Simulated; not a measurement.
# Cd3Nb, PBEsol with spin-orbit coupling: a self-consistent calculation at fixed positions

Program: an electronic-structure code (development build), plane waves with its own PAW datasets. The cell matches entry 2310296 of the Crystallography Open Database, at 1.020 times its volume per atom.

## Input

Lengths are in Å, energies in eV and positions fractional. Keys for the starting density, mixing and convergence are left out.

```yaml
crystal:
  lattice:
    - [4.24323502, 0.0, 0.0]
    - [0.0, 4.24323502, 0.0]
    - [0.0, 0.0, 4.24323502]
  atoms:
    - { symbol: Cd, position: [0.0, 0.5, 0.5] }
    - { symbol: Cd, position: [0.5, 0.0, 0.5] }
    - { symbol: Cd, position: [0.5, 0.5, 0.0] }
    - { symbol: Nb, position: [0.0, 0.0, 0.0], spin: 1, spin_axis: [0.0, 0.0, 1.0] }
kpoints:
  mp_grid: { grid: [4, 4, 4], shift: [0.0, 0.0, 0.0] }
magnetization:
  noncollinear: true
  spin_orbit: true
scf:
  occupations: { method: fermi_dirac }
hamiltonian:
  pseudopotentials: { kind: paw_fr }
  xc: pbesol
basis:
  ecutwfc: 420
```

## Result

- Free energy: -29056.1838 eV per cell, -7264.0460 eV per atom (its zero depends on the PAW datasets)
- Energy extrapolated to zero smearing: -29056.1649 eV per cell
- Valence electrons: 73
- k-points at the start of the run: 18
- Spin: spinor wavefunctions, with every site's spin moment under 0.01 μB

Electrons near each atom are the smooth valence density's integral over a sphere (radii in Å: Cd 1.40, Nb 1.40). The spheres may overlap, only waves up to 11 Å⁻¹ are summed, and the values aren't ionic charges.

| Atom | Electrons |
|---|---|
| Cd 1 | 18.93 |
| Cd 2 | 18.93 |
| Cd 3 | 18.93 |
| Nb 4 | 11.15 |

Long-wave Fourier components of the smooth valence density, as its integral over the cell times exp(-iG·r), in electrons:

| h k l | d, Å | Re | Im |
|---|---|---|---|
| 0 0 1 | 4.243 | -6.95 | 0.00 |
| 0 1 0 | 4.243 | -6.95 | 0.00 |
| 1 0 0 | 4.243 | -6.95 | 0.00 |
| 0 1 1 | 3.000 | -6.79 | 0.00 |
| 0 1 -1 | 3.000 | -6.79 | 0.00 |
| 1 0 1 | 3.000 | -6.79 | 0.00 |
| 1 0 -1 | 3.000 | -6.79 | 0.00 |
| 1 1 0 | 3.000 | -6.79 | 0.00 |
| 1 -1 0 | 3.000 | -6.79 | 0.00 |
| 1 1 1 | 2.450 | 39.4 | 0.00 |
| 1 1 -1 | 2.450 | 39.4 | 0.00 |
| 1 -1 1 | 2.450 | 39.4 | 0.00 |
| 1 -1 -1 | 2.450 | 39.4 | 0.00 |
| 0 0 2 | 2.122 | 33.7 | 0.00 |

This state isn't known to be the ground state.
